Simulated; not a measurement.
# Hg2Pr2Cs2Bi6, r2SCAN: a self-consistent calculation at fixed positions

Program: an electronic-structure code (development build), plane waves with its own PAW datasets. The cell is a known structure type with other elements put in, at an estimated volume. It was generated, and needn't be a real material.

## Input

Lengths are in Å, energies in eV and positions fractional. Keys for the starting density, mixing and convergence are left out.

```yaml
crystal:
  lattice:
    - [4.434056, 0.0, 0.0]
    - [2.217028, -8.043358, 0.0]
    - [0.0, 0.0, -11.491489]
  atoms:
    - { symbol: Hg, position: [0.45597, 0.08806, 0.75] }
    - { symbol: Hg, position: [0.54403, 0.91194, 0.25] }
    - { symbol: Pr, position: [0.0, 0.0, 0.0] }
    - { symbol: Pr, position: [0.0, 0.0, 0.5] }
    - { symbol: Cs, position: [0.74318, 0.51364, 0.75] }
    - { symbol: Cs, position: [0.25682, 0.48636, 0.25] }
    - { symbol: Bi, position: [0.37525, 0.2495, 0.95087] }
    - { symbol: Bi, position: [0.62475, 0.7505, 0.45087] }
    - { symbol: Bi, position: [0.62475, 0.7505, 0.04913] }
    - { symbol: Bi, position: [0.37525, 0.2495, 0.54913] }
    - { symbol: Bi, position: [0.0619, 0.8762, 0.75] }
    - { symbol: Bi, position: [0.9381, 0.1238, 0.25] }
kpoints:
  mp_grid: { grid: [4, 3, 2], shift: [0.5, 0.0, 0.0] }
magnetization:
  spin_polarized: false
scf:
  occupations: { method: fermi_dirac, width: 0.1082 }
  lower_state_search: standard
hamiltonian:
  pseudopotentials: { kind: paw }
  xc: r2scan
basis:
  ecutwfc: 500
```

## Result

- Free energy: -127391.5965 eV per cell, -10615.9664 eV per atom (its zero depends on the PAW datasets)
- Energy extrapolated to zero smearing: -127391.2812 eV per cell
- Valence electrons: 174
- k-points at the start of the run: 12
- Spin: not polarised

Electrons near each atom are the smooth valence density's integral over a sphere (radii in Å: Hg 1.40, Pr 1.40, Cs 1.40, Bi 1.40). The spheres may overlap, only waves up to 11 Å⁻¹ are summed, and the values aren't ionic charges.

| Atom | Electrons |
|---|---|
| Hg 1 | 18.85 |
| Hg 2 | 18.85 |
| Pr 3 | 10.54 |
| Pr 4 | 10.54 |
| Cs 5 | 6.70 |
| Cs 6 | 6.70 |
| Bi 7 | 13.03 |
| Bi 8 | 13.03 |
| Bi 9 | 13.03 |
| Bi 10 | 13.03 |
| Bi 11 | 13.04 |
| Bi 12 | 13.04 |

Long-wave Fourier components of the smooth valence density, as its integral over the cell times exp(-iG·r), in electrons:

| h k l | d, Å | Re | Im |
|---|---|---|---|
| 0 1 0 | 8.043 | 58.8 | 0.00 |
| 0 1 1 | 6.590 | 15.3 | 0.00 |
| 0 1 -1 | 6.590 | -15.3 | 0.00 |
| 0 0 2 | 5.746 | -11.8 | 0.00 |
| 0 1 2 | 4.675 | -15.1 | 0.00 |
| 0 1 -2 | 4.675 | -15.1 | 0.00 |
| 1 0 0 | 4.275 | -24.6 | 0.00 |
| 1 1 0 | 4.275 | -24.6 | 0.00 |
| 0 2 0 | 4.022 | -2.55 | 0.00 |
| 1 0 1 | 4.006 | 15.5 | 0.00 |
| 1 0 -1 | 4.006 | -15.5 | 0.00 |
| 1 1 1 | 4.006 | -15.5 | 0.00 |
| 1 1 -1 | 4.006 | 15.5 | 0.00 |
| 0 2 1 | 3.796 | 8.04 | 0.00 |

This state isn't known to be the ground state.
